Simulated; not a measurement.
# CO2H4F, B3LYP: a self-consistent calculation at fixed positions

Program: an electronic-structure code (development build), plane waves with its own PAW datasets. The system is an isolated atom, molecule or cluster in a periodic box.

## Input

Lengths are in Å, energies in eV and positions fractional. Keys for the starting density, mixing and convergence are left out.

```yaml
crystal:
  lattice:
    - [13.350055, 0.0, 0.0]
    - [0.0, 12.205578, 0.0]
    - [0.0, 0.0, 12.108205]
  atoms:
    - { symbol: C, position: [0.488002909, 0.484028481, 0.45973812] }
    - { symbol: O, position: [0.592480594, 0.522331193, 0.467147744] }
    - { symbol: H, position: [0.624845861, 0.540835196, 0.533717624] }
    - { symbol: H, position: [0.632367764, 0.534247058, 0.405337575] }
    - { symbol: O, position: [0.421303312, 0.561482192, 0.515260085] }
    - { symbol: H, position: [0.424046289, 0.588754453, 0.594662425] }
    - { symbol: H, position: [0.367632236, 0.597896112, 0.481477579] }
    - { symbol: F, position: [0.485845369, 0.402103888, 0.512365064] }
kpoints:
  mp_grid: { grid: [1, 1, 1], shift: [0, 0, 0] }
magnetization:
  spin_polarized: false
scf:
  occupations: { method: fermi_dirac }
hamiltonian:
  pseudopotentials: { kind: paw }
  xc: b3lyp
total_charge: -1
basis:
  ecutwfc: 420
```

## Result

- Free energy: -2258.5207 eV per cell, -282.3151 eV per atom (its zero depends on the PAW datasets)
- Valence electrons: 28
- k-points at the start of the run: 1
- Spin: not polarised

Electrons near each atom are the smooth valence density's integral over a sphere (radii in Å: C 1.06, O 0.95, H 0.66, F 0.96). The spheres may overlap, only waves up to 11 Å⁻¹ are summed, and the values aren't ionic charges.

| Atom | Electrons |
|---|---|
| C 1 | 5.61 |
| O 2 | 6.20 |
| H 3 | 1.10 |
| H 4 | 1.12 |
| O 5 | 6.14 |
| H 6 | 0.90 |
| H 7 | 1.11 |
| F 8 | 7.09 |

Long-wave Fourier components of the smooth valence density, as its integral over the cell times exp(-iG·r), in electrons:

| h k l | d, Å | Re | Im |
|---|---|---|---|
| 1 0 0 | 13.350 | -23.9 | -0.21 |
| 0 1 0 | 12.206 | -24.4 | 0.43 |
| 0 0 1 | 12.108 | -25.9 | -0.90 |
| 1 1 0 | 9.008 | 21.7 | 0.36 |
| 1 -1 0 | 9.008 | 20.6 | -0.78 |
| 1 0 1 | 8.969 | 23.8 | 1.06 |
| 1 0 -1 | 8.969 | 21.2 | -0.37 |
| 0 1 1 | 8.596 | 22.8 | 1.09 |
| 0 1 -1 | 8.596 | 23.0 | -1.19 |
| 1 1 1 | 7.227 | -21.6 | -1.31 |
| 1 1 -1 | 7.227 | -19.4 | -0.08 |
| 1 -1 1 | 7.227 | -20.7 | -0.40 |
| 1 -1 -1 | 7.227 | -18.3 | 2.06 |
| 2 0 0 | 6.675 | 15.6 | 1.21 |

This state isn't known to be the ground state.
